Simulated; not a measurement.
# LaO3Al, r2SCAN: a self-consistent calculation at fixed positions

Program: an electronic-structure code (development build), plane waves with its own PAW datasets. The cell is strained, with displaced atoms. It was generated, and needn't be a real material.

## Input

Lengths are in Å, energies in eV and positions fractional. Keys for the starting density, mixing and convergence are left out.

```yaml
crystal:
  lattice:
    - [3.886988, -0.131302, -0.087524]
    - [-0.131302, 3.700089, 0.011624]
    - [-0.087524, 0.011624, 3.720309]
  atoms:
    - { symbol: La, position: [0.489825, 0.462611, 0.483879] }
    - { symbol: O, position: [0.460489, 0.972552, 0.988392] }
    - { symbol: O, position: [0.988358, 0.560059, 0.993842] }
    - { symbol: O, position: [0.976276, 0.970729, 0.499299] }
    - { symbol: Al, position: [0.997501, 0.987027, 0.999062] }
kpoints:
  mp_grid: { grid: [5, 5, 5], shift: [0.0, 0.0, 0.5] }
magnetization:
  spin_polarized: false
scf:
  occupations: { method: gaussian, width: 0.0158 }
  lower_state_search: "off"
hamiltonian:
  pseudopotentials: { kind: paw }
  xc: r2scan
basis:
  ecutwfc: 500
```

## Result

- Free energy: -8519.3269 eV per cell, -1703.8654 eV per atom (its zero depends on the PAW datasets)
- Energy extrapolated to zero smearing: -8519.3269 eV per cell
- Valence electrons: 32
- k-points at the start of the run: 63
- Spin: not polarised

Electrons near each atom are the smooth valence density's integral over a sphere (radii in Å: La 1.40, O 0.95, Al 1.40). The spheres may overlap, only waves up to 11 Å⁻¹ are summed, and the values aren't ionic charges.

| Atom | Electrons |
|---|---|
| La 1 | 8.17 |
| O 2 | 5.85 |
| O 3 | 5.93 |
| O 4 | 5.87 |
| Al 5 | 4.93 |

Long-wave Fourier components of the smooth valence density, as the integral over the cell of the density times exp(-iG·r), in electrons:

| h k l | d, Å | Re | Im |
|---|---|---|---|
| 1 0 0 | 3.877 | 0.60 | -0.47 |
| 0 0 1 | 3.717 | 0.59 | -0.01 |
| 0 1 0 | 3.693 | 0.91 | 2.53 |
| 1 -1 0 | 2.771 | -0.19 | -3.08 |
| 1 0 -1 | 2.747 | -0.49 | -1.36 |
| 0 1 1 | 2.625 | -0.85 | 2.72 |
| 1 0 1 | 2.624 | -0.61 | -0.98 |
| 0 1 -1 | 2.615 | -0.51 | 1.84 |
| 1 1 0 | 2.587 | -0.73 | 1.84 |
| 1 -1 -1 | 2.261 | -12.6 | -0.84 |
| 1 -1 1 | 2.185 | -11.9 | -2.00 |
| 1 1 -1 | 2.151 | -11.5 | -1.44 |
| 1 1 1 | 2.096 | -10.8 | -2.40 |
| 2 0 0 | 1.938 | 9.47 | 2.85 |

This state isn't known to be the ground state.
